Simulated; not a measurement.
# K4Cu4O8, PBE +U: a self-consistent calculation at fixed positions

Program: an electronic-structure code (development build), plane waves with its own PAW datasets. The cell matches entry 1527505 of the Crystallography Open Database, at 0.982 times its volume per atom.

## Input

Lengths are in Å, energies in eV and positions fractional. Keys for the starting density, mixing and convergence are left out.

```yaml
crystal:
  lattice:
    - [2.17159893, 5.83896738, -5.38675799]
    - [2.17159893, -5.83896738, 0.0]
    - [2.17159893, 5.83896738, 5.38675799]
  atoms:
    - { symbol: K, position: [0.025, 0.7, 0.275] }
    - { symbol: K, position: [0.525, 0.7, 0.775] }
    - { symbol: K, position: [0.475, 0.3, 0.225] }
    - { symbol: K, position: [0.975, 0.3, 0.725] }
    - { symbol: Cu, position: [0.375, 0.0, 0.625] }
    - { symbol: Cu, position: [0.875, 0.0, 0.125] }
    - { symbol: Cu, position: [0.125, 0.0, 0.875] }
    - { symbol: Cu, position: [0.625, 0.0, 0.375] }
    - { symbol: O, position: [0.053, 0.894, 0.053] }
    - { symbol: O, position: [0.553, 0.894, 0.553] }
    - { symbol: O, position: [0.197, 0.106, 0.697] }
    - { symbol: O, position: [0.697, 0.106, 0.197] }
    - { symbol: O, position: [0.447, 0.106, 0.447] }
    - { symbol: O, position: [0.947, 0.106, 0.947] }
    - { symbol: O, position: [0.303, 0.894, 0.803] }
    - { symbol: O, position: [0.803, 0.894, 0.303] }
kpoints:
  mp_grid: { grid: [3, 5, 3], shift: [0.0, 0.5, 0.0] }
magnetization:
  spin_polarized: true
scf:
  occupations: { method: fermi_dirac }
hamiltonian:
  pseudopotentials: { kind: paw }
  xc: pbe
  hubbard:
    projectors: all-electron-ortho-atomic
    sites: [{ species: Cu, l: d, u_eff: 2.44 }]
basis:
  ecutwfc: 420
```

## Result

- Free energy: -37185.0751 eV per cell, -2324.0672 eV per atom (its zero depends on the PAW datasets)
- Energy extrapolated to zero smearing: -37185.0723 eV per cell
- Valence electrons: 160
- k-points at the start of the run: 16
- Spin: collinear, with every site's spin moment under 0.01 μB

Electrons near each atom are the smooth valence density's integral over a sphere (radii in Å: K 1.40, Cu 1.40, O 0.95). The spheres may overlap, only waves up to 11 Å⁻¹ are summed, and the values aren't ionic charges.

| Atom | Electrons |
|---|---|
| K 1 | 7.89 |
| K 2 | 7.89 |
| K 3 | 7.89 |
| K 4 | 7.89 |
| Cu 5 | 19.89 |
| Cu 6 | 19.89 |
| Cu 7 | 19.89 |
| Cu 8 | 19.89 |
| O 9 | 5.63 |
| O 10 | 5.63 |
| O 11 | 5.63 |
| O 12 | 5.63 |
| O 13 | 5.63 |
| O 14 | 5.63 |
| O 15 | 5.63 |
| O 16 | 5.63 |

Long-wave Fourier components of the smooth valence density, as its integral over the cell times exp(-iG·r), in electrons:

| h k l | d, Å | Re | Im |
|---|---|---|---|
| 1 -1 1 | 5.839 | 56.2 | 0.00 |
| 0 1 0 | 4.071 | 89.1 | 0.00 |
| 1 0 1 | 4.071 | 89.1 | 0.00 |
| 0 1 -2 | 3.959 | 14.7 | 0.00 |
| 2 -1 0 | 3.959 | -14.7 | 0.00 |
| 0 0 2 | 3.248 | -20.7 | 0.00 |
| 1 1 -1 | 3.248 | -20.7 | 0.00 |
| 1 -1 -1 | 3.248 | 20.7 | 0.00 |
| 2 0 0 | 3.248 | 20.7 | 0.00 |
| 2 -2 2 | 2.920 | 31.2 | 0.00 |
| 1 -2 1 | 2.899 | 57.8 | 0.00 |
| 2 -1 2 | 2.899 | 57.8 | 0.00 |
| 2 0 -2 | 2.693 | -39.4 | 0.00 |
| 1 -2 3 | 2.567 | -16.5 | 0.00 |

This state isn't known to be the ground state.
